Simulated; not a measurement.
# SrFeO2, r2SCAN: a self-consistent calculation at fixed positions

Program: an electronic-structure code (development build), plane waves with its own PAW datasets. The cell matches entry 4124111 of the Crystallography Open Database, at 0.968 times its volume per atom.

## Input

Lengths are in Å, energies in eV and positions fractional. Keys for the starting density, mixing and convergence are left out.

```yaml
crystal:
  lattice:
    - [3.94768257, 0.0, 0.0]
    - [0.0, 3.94768257, 0.0]
    - [0.0, 0.0, 3.4370349]
  atoms:
    - { symbol: Sr, position: [0.5, 0.5, 0.5] }
    - { symbol: Fe, position: [0.0, 0.0, 0.0] }
    - { symbol: O, position: [0.5, 0.0, 0.0] }
    - { symbol: O, position: [0.0, 0.5, 0.0] }
kpoints:
  mp_grid: { grid: [5, 5, 5], shift: [0.5, 0.5, 0.5] }
magnetization:
  spin_polarized: false
scf:
  occupations: { method: fermi_dirac, width: 0.0911 }
  lower_state_search: "off"
hamiltonian:
  pseudopotentials: { kind: paw }
  xc: r2scan
basis:
  ecutwfc: 500
```

## Result

- Free energy: -9180.0978 eV per cell, -2295.0244 eV per atom (its zero depends on the PAW datasets)
- Energy extrapolated to zero smearing: -9180.0187 eV per cell
- Valence electrons: 38
- k-points at the start of the run: 18
- Spin: not polarised

Electrons near each atom are the smooth valence density's integral over a sphere (radii in Å: Sr 1.40, Fe 1.40, O 0.95). The spheres may overlap, only waves up to 11 Å⁻¹ are summed, and the values aren't ionic charges.

| Atom | Electrons |
|---|---|
| Sr 1 | 8.12 |
| Fe 2 | 15.97 |
| O 3 | 5.69 |
| O 4 | 5.69 |

Long-wave Fourier components of the smooth valence density, as its integral over the cell times exp(-iG·r), in electrons:

| h k l | d, Å | Re | Im |
|---|---|---|---|
| 0 1 0 | 3.948 | 6.76 | 0.00 |
| 1 0 0 | 3.948 | 6.76 | 0.00 |
| 0 0 1 | 3.437 | 16.5 | 0.00 |
| 1 1 0 | 2.791 | 6.60 | 0.00 |
| 1 -1 0 | 2.791 | 6.60 | 0.00 |
| 0 1 1 | 2.592 | 14.1 | 0.00 |
| 0 1 -1 | 2.592 | 14.1 | 0.00 |
| 1 0 1 | 2.592 | 14.1 | 0.00 |
| 1 0 -1 | 2.592 | 14.1 | 0.00 |
| 1 1 1 | 2.167 | -0.46 | 0.00 |
| 1 1 -1 | 2.167 | -0.46 | 0.00 |
| 1 -1 1 | 2.167 | -0.46 | 0.00 |
| 1 -1 -1 | 2.167 | -0.46 | 0.00 |
| 0 2 0 | 1.974 | 16.5 | 0.00 |

This state isn't known to be the ground state.
